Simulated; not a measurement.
# Mg2Na2Sb2Sr2H2I2, PBE: a self-consistent calculation at fixed positions

Program: an electronic-structure code (development build), plane waves with its own PAW datasets. The cell is a stack of two films. It was generated, and needn't be a real material.

## Input

Lengths are in Å, energies in eV and positions fractional. Keys for the starting density, mixing and convergence are left out.

```yaml
crystal:
  lattice:
    - [4.70941, -0.016257, 0.069018]
    - [-0.029417, 8.435751, -0.018496]
    - [0.141419, -0.020944, 9.527065]
  atoms:
    - { symbol: Mg, position: [0.662069, 0.286237, 0.126164] }
    - { symbol: Mg, position: [0.191282, 0.308185, 0.359925] }
    - { symbol: Na, position: [0.683409, 0.934276, 0.337297] }
    - { symbol: Na, position: [0.188831, 0.685949, 0.115799] }
    - { symbol: Sb, position: [0.670372, 0.507841, 0.358979] }
    - { symbol: Sb, position: [0.196044, 0.055383, 0.130558] }
    - { symbol: Sr, position: [0.777799, 0.232141, 0.615928] }
    - { symbol: Sr, position: [0.268028, 0.907787, 0.693907] }
    - { symbol: H, position: [0.333462, 0.139106, 0.544783] }
    - { symbol: H, position: [0.826923, 0.996191, 0.764031] }
    - { symbol: I, position: [0.789827, 0.626551, 0.862942] }
    - { symbol: I, position: [0.310991, 0.230372, 0.897869] }
kpoints:
  mp_grid: { grid: [4, 2, 2], shift: [0.0, 0.0, 0.5] }
magnetization:
  spin_polarized: false
scf:
  occupations: { method: fermi_dirac }
  lower_state_search: "off"
hamiltonian:
  pseudopotentials: { kind: paw }
  xc: pbe
basis:
  ecutwfc: 420
```

## Result

- Free energy: -41940.0021 eV per cell, -3495.0002 eV per atom (its zero depends on the PAW datasets)
- Energy extrapolated to zero smearing: -41939.9743 eV per cell
- Valence electrons: 124
- k-points at the start of the run: 8
- Spin: not polarised

Electrons near each atom are the smooth valence density's integral over a sphere (radii in Å: Mg 1.40, Na 1.40, Sb 1.40, Sr 1.40, H 0.66, I 1.40). The spheres may overlap, only waves up to 11 Å⁻¹ are summed, and the values aren't ionic charges.

| Atom | Electrons |
|---|---|
| Mg 1 | 8.83 |
| Mg 2 | 8.87 |
| Na 3 | 8.24 |
| Na 4 | 8.18 |
| Sb 5 | 13.13 |
| Sb 6 | 13.18 |
| Sr 7 | 8.04 |
| Sr 8 | 7.99 |
| H 9 | 0.63 |
| H 10 | 0.63 |
| I 11 | 15.10 |
| I 12 | 15.21 |

Long-wave Fourier components of the smooth valence density, as its integral over the cell times exp(-iG·r), in electrons:

| h k l | d, Å | Re | Im |
|---|---|---|---|
| 0 0 1 | 9.524 | 15.8 | -11.1 |
| 0 1 0 | 8.435 | -1.00 | -19.7 |
| 0 1 -1 | 6.328 | 7.84 | -1.93 |
| 0 1 1 | 6.301 | -3.26 | 1.93 |
| 0 0 2 | 4.762 | -10.6 | 13.9 |
| 1 0 0 | 4.708 | -4.59 | -0.69 |
| 1 0 1 | 4.271 | 1.92 | -12.8 |
| 0 2 0 | 4.218 | -8.74 | -11.9 |
| 1 0 -1 | 4.172 | 4.02 | -18.3 |
| 0 1 -2 | 4.154 | -1.98 | 17.6 |
| 0 1 2 | 4.139 | -5.91 | -32.7 |
| 1 -1 0 | 4.123 | 14.3 | -30.9 |
| 1 1 0 | 4.099 | -10.5 | -16.5 |
| 0 2 -1 | 3.863 | -23.5 | -8.36 |

This state isn't known to be the ground state.
